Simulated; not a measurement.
# PrTe, PBE: a self-consistent calculation at fixed positions

Program: an electronic-structure code (development build), plane waves with its own PAW datasets. The cell is a known structure type with other elements put in, then strained and with its atoms displaced. It was generated, and needn't be a real material.

## Input

Lengths are in Å, energies in eV and positions fractional. Keys for the starting density, mixing and convergence are left out.

```yaml
crystal:
  lattice:
    - [0.003798, 3.055192, 3.106632]
    - [3.117665, -0.005452, 3.115881]
    - [3.114213, 3.06099, -0.002]
  atoms:
    - { symbol: Pr, position: [0.946792, 0.086377, 0.998518] }
    - { symbol: Te, position: [0.511207, 0.508755, 0.532334] }
kpoints:
  mp_grid: { grid: [5, 5, 5], shift: [0.0, 0.0, 0.0] }
magnetization:
  spin_polarized: false
scf:
  occupations: { method: fermi_dirac }
  lower_state_search: "off"
hamiltonian:
  pseudopotentials: { kind: paw }
  xc: pbe
basis:
  ecutwfc: 420
```

## Result

- Free energy: -13916.4656 eV per cell, -6958.2328 eV per atom (its zero depends on the PAW datasets)
- Energy extrapolated to zero smearing: -13916.2381 eV per cell
- Valence electrons: 29
- k-points at the start of the run: 63
- Spin: not polarised

Electrons near each atom are the smooth valence density's integral over a sphere (radii in Å: Pr 1.40, Te 1.40). The spheres may overlap, only waves up to 11 Å⁻¹ are summed, and the values aren't ionic charges.

| Atom | Electrons |
|---|---|
| Pr 1 | 10.53 |
| Te 2 | 14.35 |

Long-wave Fourier components of the smooth valence density, as its integral over the cell times exp(-iG·r), in electrons:

| h k l | d, Å | Re | Im |
|---|---|---|---|
| 0 1 0 | 3.581 | -4.84 | -3.05 |
| 0 0 1 | 3.576 | -3.62 | 2.27 |
| 1 1 1 | 3.573 | -3.40 | 2.12 |
| 1 0 0 | 3.567 | -4.20 | 3.07 |
| 0 1 1 | 3.114 | 14.5 | -5.48 |
| 1 1 0 | 3.112 | 15.4 | -2.44 |
| 1 0 1 | 3.061 | 14.6 | -0.64 |
| 1 2 1 | 2.204 | 8.66 | -4.70 |
| 1 0 -1 | 2.199 | 9.72 | 1.91 |
| 0 1 -1 | 2.186 | 9.28 | -0.64 |
| 1 1 2 | 2.183 | 8.80 | -3.97 |
| 1 -1 0 | 2.183 | 8.68 | 2.28 |
| 2 1 1 | 2.178 | 9.21 | -2.18 |
| 1 2 0 | 1.877 | -3.90 | -0.45 |

This state isn't known to be the ground state.
